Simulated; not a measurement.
# Fe, PBE: a self-consistent calculation at fixed positions

Program: an electronic-structure code (development build), plane waves with its own PAW datasets. The system is an isolated atom, molecule or cluster in a periodic box.

## Input

Lengths are in Å, energies in eV and positions fractional. Keys for the starting density, mixing and convergence are left out.

```yaml
crystal:
  lattice:
    - [7.048827, 0.0, 0.0]
    - [0.0, 5.790639, 0.0]
    - [0.0, 0.0, 6.036033]
  atoms:
    - { symbol: Fe, position: [0.562319, 0.283539, 0.913394] }
kpoints:
  mp_grid: { grid: [1, 1, 1], shift: [0.0, 0.0, 0.0] }
magnetization:
  spin_polarized: false
scf:
  occupations: { method: fermi_dirac }
  lower_state_search: "off"
hamiltonian:
  pseudopotentials: { kind: paw }
  xc: pbe
basis:
  ecutwfc: 420
```

## Result

- Free energy: -4473.3607 eV per cell, -4473.3607 eV per atom (its zero depends on the PAW datasets)
- Energy extrapolated to zero smearing: -4472.9802 eV per cell
- Valence electrons: 16
- k-points at the start of the run: 1
- Spin: not polarised

Electrons near each atom are the smooth valence density's integral over a sphere (radii in Å: Fe 1.40). The spheres may overlap, only waves up to 11 Å⁻¹ are summed, and the values aren't ionic charges.

| Atom | Electrons |
|---|---|
| Fe 1 | 14.74 |

Long-wave Fourier components of the smooth valence density, as its integral over the cell times exp(-iG·r), in electrons:

| h k l | d, Å | Re | Im |
|---|---|---|---|
| 1 0 0 | 7.049 | -13.7 | 5.64 |
| 0 0 1 | 6.036 | 12.3 | 7.43 |
| 0 1 0 | 5.791 | -2.98 | -13.9 |
| 1 0 1 | 4.585 | -13.3 | -2.05 |
| 1 0 -1 | 4.585 | -8.00 | 10.9 |
| 1 1 0 | 4.474 | 7.58 | 11.0 |
| 1 -1 0 | 4.474 | -2.41 | -13.2 |
| 0 1 1 | 4.179 | 4.28 | -12.4 |
| 0 1 -1 | 4.179 | -8.96 | -9.52 |
| 1 1 1 | 3.595 | 0.72 | 12.4 |
| 1 1 -1 | 3.595 | 11.3 | 5.10 |
| 1 -1 1 | 3.595 | 4.41 | -11.6 |
| 1 -1 -1 | 3.595 | -8.22 | -9.28 |
| 2 0 0 | 3.524 | 8.76 | -8.72 |

This state isn't known to be the ground state.
